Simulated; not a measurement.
# Sc2Fe4, a composed functional: a self-consistent calculation at fixed positions

Program: an electronic-structure code (development build), plane waves with its own PAW datasets. The cell is a known structure type with other elements put in, at an estimated volume. It was generated, and needn't be a real material.

## Input

Lengths are in Å, energies in eV and positions fractional. Keys for the starting density, mixing and convergence are left out.

```yaml
crystal:
  lattice:
    - [0.0, 3.469104, 3.469104]
    - [3.469104, 0.0, 3.469104]
    - [3.469104, 3.469104, 0.0]
  atoms:
    - { symbol: Sc, position: [0.0, 0.0, 0.0] }
    - { symbol: Sc, position: [0.25, 0.25, 0.25] }
    - { symbol: Fe, position: [0.625, 0.625, 0.625] }
    - { symbol: Fe, position: [0.125, 0.625, 0.625] }
    - { symbol: Fe, position: [0.625, 0.625, 0.125] }
    - { symbol: Fe, position: [0.625, 0.125, 0.625] }
kpoints:
  mp_grid: { grid: [5, 5, 5], shift: [0.0, 0.0, 0.0] }
magnetization:
  spin_polarized: false
scf:
  occupations: { method: fermi_dirac }
  lower_state_search: "off"
hamiltonian:
  pseudopotentials: { kind: paw }
  xc: { exchange: { pbe: 0.5, slater: 0.5 }, correlation: pbe }
basis:
  ecutwfc: 420
```

## Result

- Free energy: -21949.4767 eV per cell, -3658.2461 eV per atom (its zero depends on the PAW datasets)
- Energy extrapolated to zero smearing: -21949.2878 eV per cell
- Valence electrons: 86
- k-points at the start of the run: 10
- Spin: not polarised

Electrons near each atom are the smooth valence density's integral over a sphere (radii in Å: Sc 1.40, Fe 1.40). The spheres may overlap, only waves up to 11 Å⁻¹ are summed, and the values aren't ionic charges.

| Atom | Electrons |
|---|---|
| Sc 1 | 9.69 |
| Sc 2 | 9.69 |
| Fe 3 | 16.03 |
| Fe 4 | 16.03 |
| Fe 5 | 16.03 |
| Fe 6 | 16.03 |

Long-wave Fourier components of the smooth valence density, as its integral over the cell times exp(-iG·r), in electrons:

| h k l | d, Å | Re | Im |
|---|---|---|---|
| 0 0 1 | 4.006 | -10.7 | 10.7 |
| 0 1 0 | 4.006 | -10.7 | 10.7 |
| 1 0 0 | 4.006 | -10.7 | 10.7 |
| 1 1 1 | 4.006 | -10.7 | -10.7 |
| 0 1 -1 | 2.453 | 10.3 | 0.00 |
| 1 0 -1 | 2.453 | 10.3 | 0.00 |
| 1 1 2 | 2.453 | 10.3 | 0.00 |
| 1 2 1 | 2.453 | 10.3 | 0.00 |
| 1 -1 0 | 2.453 | 10.3 | 0.00 |
| 2 1 1 | 2.453 | 10.3 | 0.00 |
| 0 1 2 | 2.092 | 16.6 | 16.6 |
| 0 2 1 | 2.092 | 16.6 | 16.6 |
| 1 0 2 | 2.092 | 16.6 | 16.6 |
| 1 1 -1 | 2.092 | 16.6 | -16.6 |

This state isn't known to be the ground state.
